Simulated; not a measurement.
# La4Te2Zn10, a composed functional: a self-consistent calculation at fixed positions

Program: an electronic-structure code (development build), plane waves with its own PAW datasets. The cell is a known structure type with other elements put in, at an estimated volume. It was generated, and needn't be a real material.

## Input

Lengths are in Å, energies in eV and positions fractional. Keys for the starting density, mixing and convergence are left out.

```yaml
crystal:
  lattice:
    - [4.611775, 0.0, 0.0]
    - [2.305888, -8.523584, 0.0]
    - [0.0, 0.0, -9.286425]
  atoms:
    - { symbol: La, position: [0.7941, 0.4118, 0.75] }
    - { symbol: La, position: [0.2059, 0.5882, 0.25] }
    - { symbol: La, position: [0.0, 0.0, 0.0] }
    - { symbol: La, position: [0.0, 0.0, 0.5] }
    - { symbol: Te, position: [0.44414, 0.11172, 0.75] }
    - { symbol: Te, position: [0.55586, 0.88828, 0.25] }
    - { symbol: Zn, position: [0.18537, 0.62926, 0.89151] }
    - { symbol: Zn, position: [0.81463, 0.37074, 0.39151] }
    - { symbol: Zn, position: [0.81463, 0.37074, 0.10849] }
    - { symbol: Zn, position: [0.18537, 0.62926, 0.60849] }
    - { symbol: Zn, position: [0.34295, 0.3141, 0.98612] }
    - { symbol: Zn, position: [0.65705, 0.6859, 0.48612] }
    - { symbol: Zn, position: [0.65705, 0.6859, 0.01388] }
    - { symbol: Zn, position: [0.34295, 0.3141, 0.51388] }
    - { symbol: Zn, position: [0.60411, 0.79178, 0.75] }
    - { symbol: Zn, position: [0.39589, 0.20822, 0.25] }
kpoints:
  mp_grid: { grid: [4, 2, 2], shift: [0.0, 0.0, 0.0] }
magnetization:
  spin_polarized: false
scf:
  occupations: { method: fermi_dirac }
  lower_state_search: "off"
hamiltonian:
  pseudopotentials: { kind: paw }
  xc: { exchange: { rpbe: 0.64, slater: 0.36 }, correlation: pbe }
basis:
  ecutwfc: 420
```

## Result

- Free energy: -71351.3911 eV per cell, -4459.4619 eV per atom (its zero depends on the PAW datasets)
- Energy extrapolated to zero smearing: -71351.2688 eV per cell
- Valence electrons: 196
- k-points at the start of the run: 12
- Spin: not polarised

Electrons near each atom are the smooth valence density's integral over a sphere (radii in Å: La 1.40, Te 1.40, Zn 1.40). The spheres may overlap, only waves up to 11 Å⁻¹ are summed, and the values aren't ionic charges.

| Atom | Electrons |
|---|---|
| La 1 | 8.19 |
| La 2 | 8.19 |
| La 3 | 8.15 |
| La 4 | 8.15 |
| Te 5 | 14.16 |
| Te 6 | 14.16 |
| Zn 7 | 11.24 |
| Zn 8 | 11.24 |
| Zn 9 | 11.24 |
| Zn 10 | 11.24 |
| Zn 11 | 11.28 |
| Zn 12 | 11.28 |
| Zn 13 | 11.28 |
| Zn 14 | 11.28 |
| Zn 15 | 11.18 |
| Zn 16 | 11.18 |

Long-wave Fourier components of the smooth valence density, as its integral over the cell times exp(-iG·r), in electrons:

| h k l | d, Å | Re | Im |
|---|---|---|---|
| 0 1 0 | 8.524 | -18.0 | 0.00 |
| 0 1 1 | 6.279 | -10.8 | 0.00 |
| 0 1 -1 | 6.279 | 10.8 | 0.00 |
| 0 0 2 | 4.643 | 3.30 | 0.00 |
| 1 0 0 | 4.452 | -28.3 | 0.00 |
| 1 1 0 | 4.452 | -28.2 | 0.00 |
| 0 2 0 | 4.262 | -24.4 | 0.00 |
| 0 1 2 | 4.077 | -21.0 | 0.00 |
| 0 1 -2 | 4.077 | -21.0 | 0.00 |
| 1 0 1 | 4.014 | 10.0 | 0.00 |
| 1 0 -1 | 4.014 | -10.0 | 0.00 |
| 1 1 1 | 4.014 | -10.0 | 0.00 |
| 1 1 -1 | 4.014 | 10.0 | 0.00 |
| 0 2 1 | 3.873 | 24.0 | 0.00 |

This state isn't known to be the ground state.
